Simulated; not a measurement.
# Fe2B2Gd, a composed functional: a self-consistent calculation at fixed positions

Program: an electronic-structure code (development build), plane waves with its own PAW datasets. The cell is strained, with displaced atoms. It was generated, and needn't be a real material.

## Input

Lengths are in Å, energies in eV and positions fractional. Keys for the starting density, mixing and convergence are left out.

```yaml
crystal:
  lattice:
    - [-0.032029, 3.508019, 0.088272]
    - [3.427586, -0.032029, 0.023327]
    - [1.666614, 1.620063, -4.564895]
  atoms:
    - { symbol: Fe, position: [0.759283, 0.265727, 0.501881] }
    - { symbol: Fe, position: [0.281597, 0.755765, 0.501391] }
    - { symbol: B, position: [0.387276, 0.375667, 0.249012] }
    - { symbol: B, position: [0.628859, 0.615861, 0.752961] }
    - { symbol: Gd, position: [0.999113, 0.008998, 0.005933] }
kpoints:
  mp_grid: { grid: [5, 6, 4], shift: [0.0, 0.5, 0.0] }
magnetization:
  spin_polarized: false
scf:
  occupations: { method: fermi_dirac }
  lower_state_search: "off"
hamiltonian:
  pseudopotentials: { kind: paw }
  xc: { exchange: { slater: 0.31, rpbe: 0.69 }, correlation: vwn5 }
basis:
  ecutwfc: 420
```

## Result

- Free energy: -18605.6031 eV per cell, -3721.1206 eV per atom (its zero depends on the PAW datasets)
- Energy extrapolated to zero smearing: -18605.2006 eV per cell
- Valence electrons: 56
- k-points at the start of the run: 60
- Spin: not polarised

Electrons near each atom are the smooth valence density's integral over a sphere (radii in Å: Fe 1.40, B 1.15, Gd 1.40). The spheres may overlap, only waves up to 11 Å⁻¹ are summed, and the values aren't ionic charges.

| Atom | Electrons |
|---|---|
| Fe 1 | 16.57 |
| Fe 2 | 16.57 |
| B 3 | 3.05 |
| B 4 | 3.07 |
| Gd 5 | 16.14 |

Long-wave Fourier components of the smooth valence density, as its integral over the cell times exp(-iG·r), in electrons:

| h k l | d, Å | Re | Im |
|---|---|---|---|
| 0 0 1 | 4.616 | -13.5 | -0.24 |
| 1 0 0 | 3.333 | 7.40 | 0.41 |
| 0 1 0 | 3.228 | 8.15 | -0.66 |
| 1 0 1 | 3.222 | 10.6 | -0.46 |
| 0 1 1 | 3.198 | 9.72 | -1.16 |
| 1 -1 0 | 2.474 | -9.41 | 1.61 |
| 1 1 1 | 2.427 | -9.12 | 3.30 |
| 1 0 -1 | 2.373 | 11.0 | 0.13 |
| 0 0 2 | 2.308 | 25.3 | -0.97 |
| 0 1 -1 | 2.306 | 9.73 | -0.14 |
| 0 1 2 | 2.274 | 8.31 | -0.94 |
| 1 0 2 | 2.256 | 7.65 | -0.41 |
| 1 -1 -1 | 2.204 | 25.8 | -0.18 |
| 1 1 0 | 2.189 | 25.5 | -3.96 |

This state isn't known to be the ground state.
